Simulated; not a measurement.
# LaS2Ru3, PBE: a self-consistent calculation at fixed positions

Program: an electronic-structure code (development build), plane waves with its own PAW datasets. The cell is a known structure type with other elements put in, then strained and with its atoms displaced. It was generated, and needn't be a real material.

## Input

Lengths are in Å, energies in eV and positions fractional. Keys for the starting density, mixing and convergence are left out.

```yaml
crystal:
  lattice:
    - [3.165077, 5.535581, 0.017685]
    - [-3.195532, 5.553164, 0.024441]
    - [-0.003729, 0.013424, 3.506678]
  atoms:
    - { symbol: La, position: [0.007914, 0.995044, 0.977181] }
    - { symbol: S, position: [0.341841, 0.306813, 0.991679] }
    - { symbol: S, position: [0.693699, 0.655614, 0.022766] }
    - { symbol: Ru, position: [0.498841, 0.496375, 0.486061] }
    - { symbol: Ru, position: [0.491721, 0.030748, 0.53136] }
    - { symbol: Ru, position: [0.987236, 0.485844, 0.475467] }
kpoints:
  mp_grid: { grid: [3, 3, 5], shift: [0.0, 0.0, 0.5] }
magnetization:
  spin_polarized: false
scf:
  occupations: { method: fermi_dirac, width: 0.1391 }
  lower_state_search: "off"
hamiltonian:
  pseudopotentials: { kind: paw }
  xc: pbe
basis:
  ecutwfc: 420
```

## Result

- Free energy: -25690.5498 eV per cell, -4281.7583 eV per atom (its zero depends on the PAW datasets)
- Energy extrapolated to zero smearing: -25690.3616 eV per cell
- Valence electrons: 71
- k-points at the start of the run: 23
- Spin: not polarised

Electrons near each atom are the smooth valence density's integral over a sphere (radii in Å: La 1.40, S 1.32, Ru 1.40). The spheres may overlap, only waves up to 11 Å⁻¹ are summed, and the values aren't ionic charges.

| Atom | Electrons |
|---|---|
| La 1 | 8.10 |
| S 2 | 5.57 |
| S 3 | 5.47 |
| Ru 4 | 14.83 |
| Ru 5 | 15.08 |
| Ru 6 | 15.03 |

Long-wave Fourier components of the smooth valence density, as its integral over the cell times exp(-iG·r), in electrons:

| h k l | d, Å | Re | Im |
|---|---|---|---|
| 1 1 0 | 5.544 | -11.0 | -0.16 |
| 0 1 0 | 5.530 | -10.3 | -4.42 |
| 1 0 0 | 5.504 | -10.0 | 0.37 |
| 0 0 1 | 3.507 | -21.3 | -0.09 |
| 1 2 0 | 3.203 | -0.16 | 6.21 |
| 2 1 0 | 3.188 | -0.17 | -4.74 |
| 1 -1 0 | 3.180 | -0.27 | -4.24 |
| 1 1 1 | 2.974 | 9.02 | -0.67 |
| 0 1 1 | 2.969 | 11.9 | 7.64 |
| 1 0 1 | 2.960 | 11.7 | -2.08 |
| 1 0 -1 | 2.955 | 10.3 | 1.77 |
| 0 1 -1 | 2.954 | 10.6 | -2.18 |
| 1 1 -1 | 2.953 | 10.7 | 0.47 |
| 2 2 0 | 2.772 | 27.9 | 0.87 |

This state isn't known to be the ground state.
